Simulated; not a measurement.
# Ta2S4Sn2, PBEsol: a self-consistent calculation at fixed positions

Program: an electronic-structure code (development build), plane waves with its own PAW datasets. The cell matches entry 1537225 of the Crystallography Open Database, at 0.994 times its volume per atom.

## Input

Lengths are in Å, energies in eV and positions fractional. Keys for the starting density, mixing and convergence are left out.

```yaml
crystal:
  lattice:
    - [1.649166, 2.856436, 0.0]
    - [-1.649166, 2.856436, 0.0]
    - [0.0, 0.0, 17.395646]
  atoms:
    - { symbol: Ta, position: [0.3333, 0.3334, 0.25] }
    - { symbol: Ta, position: [0.6666, 0.6667, 0.75] }
    - { symbol: S, position: [0.0, 0.0, 0.1606] }
    - { symbol: S, position: [0.0, 0.0, 0.6606] }
    - { symbol: S, position: [0.0, 0.0, 0.3394] }
    - { symbol: S, position: [0.0, 0.0, 0.8394] }
    - { symbol: Sn, position: [0.0, 0.0, 0.0] }
    - { symbol: Sn, position: [0.0, 0.0, 0.5] }
kpoints:
  mp_grid: { grid: [6, 6, 1], shift: [0.0, 0.0, 0.5] }
magnetization:
  spin_polarized: false
scf:
  occupations: { method: methfessel_paxton, width: 0.0741 }
  lower_state_search: "off"
hamiltonian:
  pseudopotentials: { kind: paw }
  xc: pbesol
basis:
  ecutwfc: 420
```

## Result

- Free energy: -35059.6807 eV per cell, -4382.4601 eV per atom (its zero depends on the PAW datasets)
- Energy extrapolated to zero smearing: -35059.6805 eV per cell
- Valence electrons: 78
- k-points at the start of the run: 13
- Spin: not polarised

Electrons near each atom are the smooth valence density's integral over a sphere (radii in Å: Ta 1.40, S 1.32, Sn 1.40). The spheres may overlap, only waves up to 11 Å⁻¹ are summed, and the values aren't ionic charges.

| Atom | Electrons |
|---|---|
| Ta 1 | 11.45 |
| Ta 2 | 11.45 |
| S 3 | 5.54 |
| S 4 | 5.54 |
| S 5 | 5.54 |
| S 6 | 5.54 |
| Sn 7 | 12.10 |
| Sn 8 | 12.10 |

Long-wave Fourier components of the smooth valence density, as its integral over the cell times exp(-iG·r), in electrons:

| h k l | d, Å | Re | Im |
|---|---|---|---|
| 0 0 2 | 8.698 | -7.33 | 0.00 |
| 0 0 4 | 4.349 | 28.9 | 0.00 |
| 0 0 6 | 2.899 | 13.0 | 0.00 |
| 0 1 0 | 2.856 | 18.8 | 0.00 |
| 1 0 0 | 2.856 | 18.8 | 0.00 |
| 1 1 0 | 2.856 | 18.8 | 0.00 |
| 0 1 1 | 2.819 | -10.5 | 0.00 |
| 0 1 -1 | 2.819 | 10.5 | 0.00 |
| 1 0 1 | 2.819 | -10.5 | 0.00 |
| 1 0 -1 | 2.819 | 10.5 | 0.00 |
| 1 1 1 | 2.819 | 10.5 | 0.00 |
| 1 1 -1 | 2.819 | -10.5 | 0.00 |
| 0 1 2 | 2.714 | 16.8 | 0.00 |
| 0 1 -2 | 2.714 | 16.8 | 0.00 |

This state isn't known to be the ground state.
